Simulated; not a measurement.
# ScCr, r2SCAN: a self-consistent calculation at fixed positions

Program: an electronic-structure code (development build), plane waves with its own PAW datasets. The system is an isolated atom, molecule or cluster in a periodic box.

## Input

Lengths are in Å, energies in eV and positions fractional. Keys for the starting density, mixing and convergence are left out.

```yaml
crystal:
  lattice:
    - [15.34055, 0.0, 0.0]
    - [0.0, 15.34055, 0.0]
    - [0.0, 0.0, 15.34055]
  atoms:
    - { symbol: Sc, position: [0.5, 0.5, 0.337033227], spin: 1.0 }
    - { symbol: Cr, position: [0.5, 0.5, 0.662966773], spin: 6.0 }
kpoints:
  mp_grid: { grid: [1, 1, 1], shift: [0.0, 0.0, 0.0] }
magnetization:
  spin_polarized: true
scf:
  occupations: { method: gaussian, width: 0.0669 }
hamiltonian:
  pseudopotentials: { kind: paw }
  xc: r2scan
basis:
  ecutwfc: 500
```

## Result

- Free energy: -5515.9098 eV per cell, -2757.9549 eV per atom (its zero depends on the PAW datasets)
- Energy extrapolated to zero smearing: -5515.9098 eV per cell
- Valence electrons: 25
- k-points at the start of the run: 1
- Spin: collinear
- Total spin moment of the cell: about 7.0 μB

Electrons near each atom are the smooth valence density's integral over a sphere (radii in Å: Sc 1.40, Cr 1.40). The spheres may overlap, only waves up to 11 Å⁻¹ are summed, and the values aren't ionic charges. The spin moments are the program's own, from other spheres that don't overlap.

| Atom | Electrons | Spin moment, μB |
|---|---|---|
| Sc 1 | 9.27 | 1.01 |
| Cr 2 | 12.79 | 5.68 |

Long-wave Fourier components of the smooth valence density, as its integral over the cell times exp(-iG·r), in electrons:

| h k l | d, Å | Re | Im |
|---|---|---|---|
| 0 0 1 | 15.341 | -12.7 | 2.65 |
| 0 1 0 | 15.341 | -24.4 | 0.00 |
| 1 0 0 | 15.341 | -24.4 | 0.00 |
| 0 1 1 | 10.847 | 12.4 | -2.70 |
| 0 1 -1 | 10.847 | 12.4 | 2.70 |
| 1 0 1 | 10.847 | 12.4 | -2.70 |
| 1 0 -1 | 10.847 | 12.4 | 2.70 |
| 1 1 0 | 10.847 | 23.8 | 0.00 |
| 1 -1 0 | 10.847 | 23.8 | 0.00 |
| 1 1 1 | 8.857 | -12.1 | 2.75 |
| 1 1 -1 | 8.857 | -12.1 | -2.75 |
| 1 -1 1 | 8.857 | -12.1 | 2.75 |
| 1 -1 -1 | 8.857 | -12.1 | -2.75 |
| 0 0 2 | 7.670 | -10.4 | -2.89 |

This state isn't known to be the ground state.
